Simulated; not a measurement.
# PdRb2Br5, HSE06: a self-consistent calculation at fixed positions

Program: an electronic-structure code (development build), plane waves with its own PAW datasets. The cell is a crystal's, with a point defect. It was generated, and needn't be a real material.

## Input

Lengths are in Å, energies in eV and positions fractional. Keys for the starting density, mixing and convergence are left out.

```yaml
crystal:
  lattice:
    - [-0.17189, 4.97002, 5.030324]
    - [4.92769, -0.06699, 4.925424]
    - [4.927403, 4.864832, -0.066702]
  atoms:
    - { symbol: Pd, position: [0.012759, 0.982821, 0.978553] }
    - { symbol: Rb, position: [0.250113, 0.244562, 0.237067] }
    - { symbol: Rb, position: [0.747255, 0.758373, 0.741698] }
    - { symbol: Br, position: [0.73149, 0.276896, 0.250947] }
    - { symbol: Br, position: [0.238861, 0.732854, 0.248321] }
    - { symbol: Br, position: [0.245538, 0.762884, 0.757353] }
    - { symbol: Br, position: [0.253854, 0.246532, 0.751455] }
    - { symbol: Br, position: [0.762514, 0.746597, 0.249582] }
kpoints:
  mp_grid: { grid: [2, 2, 2], shift: [0, 0, 0] }
magnetization:
  spin_polarized: false
scf:
  occupations: { method: fermi_dirac, width: 0.0672 }
hamiltonian:
  pseudopotentials: { kind: paw }
  xc: hse06
total_charge: -1
basis:
  ecutwfc: 420
```

## Result

The hybrid ran on the mesh above. Its free energy and density were then corrected to a 3×3×3 mesh, by adding the change that a PBE run showed between the two meshes.

- Free energy: -27442.7567 eV per cell, -3430.3446 eV per atom (its zero depends on the PAW datasets)
- Valence electrons: 72
- k-points at the start of the run: 8
- Spin: not polarised

Electrons near each atom are the smooth valence density's integral over a sphere (radii in Å: Pd 1.40, Rb 1.40, Br 1.40). The spheres may overlap, only waves up to 11 Å⁻¹ are summed, and the values aren't ionic charges.

| Atom | Electrons |
|---|---|
| Pd 1 | 17.53 |
| Rb 2 | 7.48 |
| Rb 3 | 7.47 |
| Br 4 | 6.11 |
| Br 5 | 6.25 |
| Br 6 | 6.35 |
| Br 7 | 6.15 |
| Br 8 | 6.19 |

Long-wave Fourier components of the smooth valence density, as its integral over the cell times exp(-iG·r), in electrons:

| h k l | d, Å | Re | Im |
|---|---|---|---|
| 1 0 0 | 5.910 | 15.9 | -7.05 |
| 0 1 0 | 5.749 | 15.2 | 7.37 |
| 0 0 1 | 5.746 | 16.2 | -3.68 |
| 1 1 1 | 5.646 | 16.3 | -3.20 |
| 0 1 1 | 5.009 | 7.07 | 5.27 |
| 1 1 0 | 5.009 | 7.32 | 1.12 |
| 1 0 1 | 4.949 | 17.6 | -0.55 |
| 1 0 -1 | 3.604 | 11.5 | -3.59 |
| 1 -1 0 | 3.583 | 19.2 | -4.10 |
| 2 1 1 | 3.532 | 19.1 | 1.50 |
| 0 1 -1 | 3.509 | 18.9 | -2.45 |
| 1 2 1 | 3.483 | 11.2 | 6.67 |
| 1 1 2 | 3.461 | 18.2 | 4.89 |
| 1 -1 -1 | 3.077 | 12.3 | -6.73 |

This state isn't known to be the ground state.
